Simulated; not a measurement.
# Pd3Tl3Ce3, PBE: a self-consistent calculation at fixed positions

Program: an electronic-structure code (development build), plane waves with its own PAW datasets. The cell is strained, with displaced atoms. It was generated, and needn't be a real material.

## Input

Lengths are in Å, energies in eV and positions fractional. Keys for the starting density, mixing and convergence are left out.

```yaml
crystal:
  lattice:
    - [8.149072, -0.244614, -0.31629]
    - [-4.286378, 6.668257, 0.213042]
    - [-0.15988, 0.032042, 4.089332]
  atoms:
    - { symbol: Pd, position: [0.006689, 0.000598, 0.492532] }
    - { symbol: Tl, position: [0.246909, 0.00737, 0.995808] }
    - { symbol: Tl, position: [0.758611, 0.753547, 0.995432] }
    - { symbol: Tl, position: [0.005823, 0.250988, 0.017008] }
    - { symbol: Pd, position: [0.32779, 0.655774, 0.006947] }
    - { symbol: Pd, position: [0.667101, 0.335631, 0.996107] }
    - { symbol: Ce, position: [0.582339, 0.99672, 0.487119] }
    - { symbol: Ce, position: [0.408587, 0.417486, 0.494948] }
    - { symbol: Ce, position: [0.005739, 0.589935, 0.512496] }
kpoints:
  mp_grid: { grid: [3, 3, 5], shift: [0.0, 0.0, 0.0] }
magnetization:
  spin_polarized: false
scf:
  occupations: { method: fermi_dirac }
  lower_state_search: "off"
hamiltonian:
  pseudopotentials: { kind: paw }
  xc: pbe
basis:
  ecutwfc: 420
```

## Result

- Free energy: -74982.5973 eV per cell, -8331.3997 eV per atom (its zero depends on the PAW datasets)
- Energy extrapolated to zero smearing: -74982.2421 eV per cell
- Valence electrons: 129
- k-points at the start of the run: 23
- Spin: not polarised

Electrons near each atom are the smooth valence density's integral over a sphere (radii in Å: Pd 1.40, Tl 1.40, Ce 1.40). The spheres may overlap, only waves up to 11 Å⁻¹ are summed, and the values aren't ionic charges.

| Atom | Electrons |
|---|---|
| Pd 1 | 17.38 |
| Tl 2 | 11.43 |
| Tl 3 | 11.42 |
| Tl 4 | 11.43 |
| Pd 5 | 17.31 |
| Pd 6 | 17.26 |
| Ce 7 | 9.28 |
| Ce 8 | 9.31 |
| Ce 9 | 9.29 |

Long-wave Fourier components of the smooth valence density, as its integral over the cell times exp(-iG·r), in electrons:

| h k l | d, Å | Re | Im |
|---|---|---|---|
| 1 -1 0 | 7.095 | 6.04 | -0.18 |
| 1 0 0 | 6.714 | 5.78 | -2.19 |
| 0 1 0 | 6.536 | 3.40 | -0.48 |
| 0 0 1 | 4.080 | 20.7 | -1.64 |
| 2 -1 0 | 4.059 | 26.5 | 3.04 |
| 1 -2 0 | 3.942 | 25.2 | -6.63 |
| 1 1 0 | 3.745 | 23.7 | -3.79 |
| 1 -1 -1 | 3.656 | -15.1 | 0.42 |
| 1 0 -1 | 3.579 | -12.3 | 0.89 |
| 2 -2 0 | 3.547 | 2.30 | -1.17 |
| 0 1 1 | 3.481 | -15.3 | -1.94 |
| 0 1 -1 | 3.441 | -14.0 | -0.05 |
| 1 -1 1 | 3.429 | -10.3 | -0.46 |
| 1 0 1 | 3.401 | -13.6 | 0.23 |

This state isn't known to be the ground state.
